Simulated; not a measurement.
# VF3K, a composed functional: a self-consistent calculation at fixed positions

Program: an electronic-structure code (development build), plane waves with its own PAW datasets. The cell is a known structure type with other elements put in, at an estimated volume. It was generated, and needn't be a real material.

## Input

Lengths are in Å, energies in eV and positions fractional. Keys for the starting density, mixing and convergence are left out.

```yaml
crystal:
  lattice:
    - [4.1827751, 0.0, 0.0]
    - [0.0, 4.1827751, 0.0]
    - [0.0, 0.0, 4.1827751]
  atoms:
    - { symbol: V, position: [0.5, 0.5, 0.5], spin: 2.0 }
    - { symbol: F, position: [0.0, 0.5, 0.5] }
    - { symbol: F, position: [0.5, 0.0, 0.5] }
    - { symbol: F, position: [0.5, 0.5, 0.0] }
    - { symbol: K, position: [0.0, 0.0, 0.0] }
kpoints:
  mp_grid: { grid: [3, 3, 3], shift: [0, 0, 0] }
magnetization:
  spin_polarized: true
scf:
  occupations: { method: fermi_dirac, width: 0.1419 }
hamiltonian:
  pseudopotentials: { kind: paw }
  xc: { preset: r2scan0, exx: 0.241 }
basis:
  ecutwfc: 500
```

## Result

The hybrid ran on the mesh above. Its free energy and density were then corrected to a 4×4×4 mesh, by adding the change that an r2SCAN run showed between the two meshes.

- Free energy: -6893.6218 eV per cell, -1378.7244 eV per atom (its zero depends on the PAW datasets)
- Valence electrons: 43
- k-points at the start of the run: 4
- Spin: collinear
- Total spin moment of the cell: about 3.0 μB

Electrons near each atom are the smooth valence density's integral over a sphere (radii in Å: V 1.40, F 0.96, K 1.40). The spheres may overlap, only waves up to 11 Å⁻¹ are summed, and the values aren't ionic charges. The spin moments are the program's own, from other spheres that don't overlap.

| Atom | Electrons | Spin moment, μB |
|---|---|---|
| V 1 | 12.18 | 2.31 |
| F 2 | 6.78 | 0.03 |
| F 3 | 6.78 | 0.03 |
| F 4 | 6.78 | 0.03 |
| K 5 | 7.81 | 0.00 |

Long-wave Fourier components of the smooth valence density, as its integral over the cell times exp(-iG·r), in electrons:

| h k l | d, Å | Re | Im |
|---|---|---|---|
| 0 0 1 | 4.183 | -9.91 | 0.00 |
| 0 1 0 | 4.183 | -9.91 | 0.00 |
| 1 0 0 | 4.183 | -9.91 | 0.00 |
| 0 1 1 | 2.958 | 7.76 | 0.00 |
| 0 1 -1 | 2.958 | 7.76 | 0.00 |
| 1 0 1 | 2.958 | 7.76 | 0.00 |
| 1 0 -1 | 2.958 | 7.76 | 0.00 |
| 1 1 0 | 2.958 | 7.76 | 0.00 |
| 1 -1 0 | 2.958 | 7.76 | 0.00 |
| 1 1 1 | 2.415 | 11.3 | 0.00 |
| 1 1 -1 | 2.415 | 11.3 | 0.00 |
| 1 -1 1 | 2.415 | 11.3 | 0.00 |
| 1 -1 -1 | 2.415 | 11.3 | 0.00 |
| 0 0 2 | 2.091 | 22.0 | 0.00 |

This state isn't known to be the ground state. A hybrid can settle in a wrong state on a partly filled d or f shell, so these values are doubtful.
